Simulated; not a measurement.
# Cu4Sn5Sm2, PBE: a self-consistent calculation at fixed positions

Program: an electronic-structure code (development build), plane waves with its own PAW datasets. The cell is strained, with displaced atoms. It was generated, and needn't be a real material.

## Input

Lengths are in Å, energies in eV and positions fractional. Keys for the starting density, mixing and convergence are left out.

```yaml
crystal:
  lattice:
    - [-0.024115, 4.305462, -0.008453]
    - [4.325872, -0.024115, -0.000254]
    - [2.151597, 2.164591, -12.70207]
  atoms:
    - { symbol: Cu, position: [0.461694, 0.452538, 0.097154] }
    - { symbol: Sn, position: [0.147241, 0.125872, 0.689588] }
    - { symbol: Cu, position: [0.532314, 0.535689, 0.928299] }
    - { symbol: Sm, position: [0.680785, 0.66967, 0.645214] }
    - { symbol: Sm, position: [0.982109, 0.978078, 4.1e-05] }
    - { symbol: Sn, position: [0.31737, 0.790474, 0.414529] }
    - { symbol: Sn, position: [0.779988, 0.270095, 0.4173] }
    - { symbol: Sn, position: [0.375149, 0.886311, 0.205844] }
    - { symbol: Sn, position: [0.888153, 0.391649, 0.192244] }
    - { symbol: Cu, position: [0.103901, 0.588133, 0.806519] }
    - { symbol: Cu, position: [0.582709, 0.080516, 0.825875] }
kpoints:
  mp_grid: { grid: [4, 4, 2], shift: [0.0, 0.0, 0.5] }
magnetization:
  spin_polarized: false
scf:
  occupations: { method: fermi_dirac }
  lower_state_search: "off"
hamiltonian:
  pseudopotentials: { kind: paw }
  xc: pbe
basis:
  ecutwfc: 420
```

## Result

- Free energy: -73103.1035 eV per cell, -6645.7367 eV per atom (its zero depends on the PAW datasets)
- Energy extrapolated to zero smearing: -73102.2766 eV per cell
- Valence electrons: 178
- k-points at the start of the run: 16
- Spin: not polarised

Electrons near each atom are the smooth valence density's integral over a sphere (radii in Å: Cu 1.40, Sn 1.40, Sm 1.40). The spheres may overlap, only waves up to 11 Å⁻¹ are summed, and the values aren't ionic charges.

| Atom | Electrons |
|---|---|
| Cu 1 | 19.10 |
| Sn 2 | 12.44 |
| Cu 3 | 18.73 |
| Sm 4 | 13.72 |
| Sm 5 | 13.69 |
| Sn 6 | 12.30 |
| Sn 7 | 12.24 |
| Sn 8 | 12.46 |
| Sn 9 | 12.48 |
| Cu 10 | 18.55 |
| Cu 11 | 18.51 |

Long-wave Fourier components of the smooth valence density, as the integral over the cell of the density times exp(-iG·r), in electrons:

| h k l | d, Å | Re | Im |
|---|---|---|---|
| 0 0 1 | 12.698 | 33.3 | 17.0 |
| 0 0 2 | 6.349 | -12.7 | 8.48 |
| 0 1 1 | 4.264 | -21.5 | 0.28 |
| 0 1 0 | 4.264 | -17.3 | 3.60 |
| 1 0 1 | 4.247 | -17.6 | 2.42 |
| 1 0 0 | 4.242 | -22.4 | 0.90 |
| 0 0 3 | 4.232 | -16.6 | -19.0 |
| 0 1 2 | 3.852 | -8.85 | 8.75 |
| 0 1 -1 | 3.852 | -9.87 | -6.38 |
| 1 0 2 | 3.843 | -12.2 | 5.89 |
| 1 0 -1 | 3.832 | -12.8 | -6.41 |
| 0 1 3 | 3.293 | -1.43 | 6.29 |
| 0 1 -2 | 3.293 | -3.12 | -5.21 |
| 1 0 3 | 3.290 | -1.94 | -3.30 |

This state isn't known to be the ground state. Spin polarisation was switched off, and a magnetic state may lie much lower.
